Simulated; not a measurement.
# Pb2Cl2C2H2, r2SCAN: a self-consistent calculation at fixed positions

Program: an electronic-structure code (development build), plane waves with its own PAW datasets. The cell is a known structure type with other elements put in, then strained and with its atoms displaced. It was generated, and needn't be a real material.

## Input

Lengths are in Å, energies in eV and positions fractional. Keys for the starting density, mixing and convergence are left out.

```yaml
crystal:
  lattice:
    - [4.3e-05, 3.93048, -0.000776]
    - [5.337041, -1.965182, 0.015347]
    - [-2.10223, 1.966462, -6.312255]
  atoms:
    - { symbol: Pb, position: [0.168428, 0.102262, 0.758922] }
    - { symbol: Pb, position: [0.833234, 0.896995, 0.236874] }
    - { symbol: Cl, position: [0.438712, 0.676312, 0.810479] }
    - { symbol: Cl, position: [0.559695, 0.323871, 0.193968] }
    - { symbol: C, position: [0.202082, 0.802835, 0.407057] }
    - { symbol: C, position: [0.800238, 0.197575, 0.590889] }
    - { symbol: H, position: [0.107901, 0.6223, 0.409331] }
    - { symbol: H, position: [0.890315, 0.36831, 0.590544] }
kpoints:
  mp_grid: { grid: [5, 4, 3], shift: [0.0, 0.0, 0.0] }
magnetization:
  spin_polarized: false
scf:
  occupations: { method: methfessel_paxton, width: 0.1653 }
  lower_state_search: "off"
hamiltonian:
  pseudopotentials: { kind: paw }
  xc: r2scan
basis:
  ecutwfc: 500
```

## Result

- Free energy: -26538.6848 eV per cell, -3317.3356 eV per atom (its zero depends on the PAW datasets)
- Energy extrapolated to zero smearing: -26538.6853 eV per cell
- Valence electrons: 52
- k-points at the start of the run: 31
- Spin: not polarised

Electrons near each atom are the smooth valence density's integral over a sphere (radii in Å: Pb 1.40, Cl 1.28, C 1.06, H 0.66). The spheres may overlap, only waves up to 11 Å⁻¹ are summed, and the values aren't ionic charges.

| Atom | Electrons |
|---|---|
| Pb 1 | 11.95 |
| Pb 2 | 11.94 |
| Cl 3 | 6.18 |
| Cl 4 | 6.18 |
| C 5 | 3.86 |
| C 6 | 3.92 |
| H 7 | 1.05 |
| H 8 | 1.15 |

Long-wave Fourier components of the smooth valence density, as its integral over the cell times exp(-iG·r), in electrons:

| h k l | d, Å | Re | Im |
|---|---|---|---|
| 0 0 1 | 6.306 | -1.50 | -0.07 |
| 0 1 0 | 5.059 | 13.3 | 0.00 |
| 0 1 -1 | 4.754 | -9.00 | 0.27 |
| 1 -1 1 | 3.633 | 3.15 | 0.08 |
| 1 0 0 | 3.632 | 3.28 | -0.08 |
| 0 1 1 | 3.446 | 5.31 | 0.35 |
| 1 0 1 | 3.415 | 9.63 | 0.11 |
| 1 -1 0 | 3.414 | 10.3 | -0.05 |
| 0 1 -2 | 3.167 | -1.33 | 0.46 |
| 0 0 2 | 3.153 | -18.5 | -0.24 |
| 1 -1 2 | 2.935 | -16.6 | -0.09 |
| 1 0 -1 | 2.934 | -15.8 | 0.10 |
| 0 2 -1 | 2.659 | -16.3 | 0.07 |
| 1 1 0 | 2.636 | 6.61 | -0.02 |

This state isn't known to be the ground state.
